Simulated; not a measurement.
# Dy10Ru4, a composed functional: a self-consistent calculation at fixed positions

Program: an electronic-structure code (development build), plane waves with its own PAW datasets. The cell matches entry 2106140 of the Crystallography Open Database, at 1.044 times its volume per atom.

## Input

Lengths are in Å, energies in eV and positions fractional. Keys for the starting density, mixing and convergence are left out.

```yaml
crystal:
  lattice:
    - [0.0, 6.380975, 0.0]
    - [7.94236, -3.190487, 0.0]
    - [0.929263, 0.0, -7.304628]
  atoms:
    - { symbol: Dy, position: [0.2094, 0.1864, 0.584] }
    - { symbol: Dy, position: [0.023, 0.8136, 0.916] }
    - { symbol: Dy, position: [0.7906, 0.8136, 0.416] }
    - { symbol: Dy, position: [0.977, 0.1864, 0.084] }
    - { symbol: Ru, position: [0.3989, 0.22, 0.9239] }
    - { symbol: Ru, position: [0.1789, 0.78, 0.5761] }
    - { symbol: Ru, position: [0.6011, 0.78, 0.0761] }
    - { symbol: Ru, position: [0.8211, 0.22, 0.4239] }
    - { symbol: Dy, position: [0.5838, 0.0, 0.75] }
    - { symbol: Dy, position: [0.4162, 0.0, 0.25] }
    - { symbol: Dy, position: [0.7943, 0.4354, 0.6857] }
    - { symbol: Dy, position: [0.3589, 0.5646, 0.8143] }
    - { symbol: Dy, position: [0.2057, 0.5646, 0.3143] }
    - { symbol: Dy, position: [0.6411, 0.4354, 0.1857] }
kpoints:
  mp_grid: { grid: [3, 3, 3], shift: [0.0, 0.5, 0.0] }
magnetization:
  spin_polarized: false
scf:
  occupations: { method: gaussian, width: 0.1226 }
  lower_state_search: "off"
hamiltonian:
  pseudopotentials: { kind: paw }
  xc: { exchange: { pbe: 0.67, b88: 0.33 }, correlation: pbe }
basis:
  ecutwfc: 420
```

## Result

- Free energy: -129656.5800 eV per cell, -9261.1843 eV per atom (its zero depends on the PAW datasets)
- Energy extrapolated to zero smearing: -129655.2084 eV per cell
- Valence electrons: 264
- k-points at the start of the run: 10
- Spin: not polarised

Electrons near each atom are the smooth valence density's integral over a sphere (radii in Å: Dy 1.40, Ru 1.40). The spheres may overlap, only waves up to 11 Å⁻¹ are summed, and the values aren't ionic charges.

| Atom | Electrons |
|---|---|
| Dy 1 | 17.94 |
| Dy 2 | 17.94 |
| Dy 3 | 17.94 |
| Dy 4 | 17.94 |
| Ru 5 | 15.14 |
| Ru 6 | 15.14 |
| Ru 7 | 15.14 |
| Ru 8 | 15.14 |
| Dy 9 | 17.99 |
| Dy 10 | 17.99 |
| Dy 11 | 17.94 |
| Dy 12 | 17.94 |
| Dy 13 | 17.94 |
| Dy 14 | 17.94 |

Long-wave Fourier components of the smooth valence density, as its integral over the cell times exp(-iG·r), in electrons:

| h k l | d, Å | Re | Im |
|---|---|---|---|
| 0 1 0 | 7.879 | 8.98 | 0.00 |
| 1 0 0 | 5.915 | -9.82 | 0.00 |
| 1 -1 0 | 5.915 | -9.82 | 0.00 |
| 1 0 1 | 4.707 | -5.33 | 0.00 |
| 1 -1 -1 | 4.707 | 5.33 | 0.00 |
| 1 0 -1 | 4.494 | -33.2 | 0.00 |
| 1 -1 1 | 4.494 | 33.2 | 0.00 |
| 1 -2 0 | 4.055 | 1.83 | 0.00 |
| 1 1 0 | 4.055 | 1.83 | 0.00 |
| 0 2 0 | 3.939 | -15.1 | 0.00 |
| 1 1 1 | 3.702 | -7.24 | 0.00 |
| 1 -2 -1 | 3.702 | 7.24 | 0.00 |
| 0 0 2 | 3.652 | -13.8 | 0.00 |
| 0 1 2 | 3.486 | -2.55 | 0.00 |

This state isn't known to be the ground state.
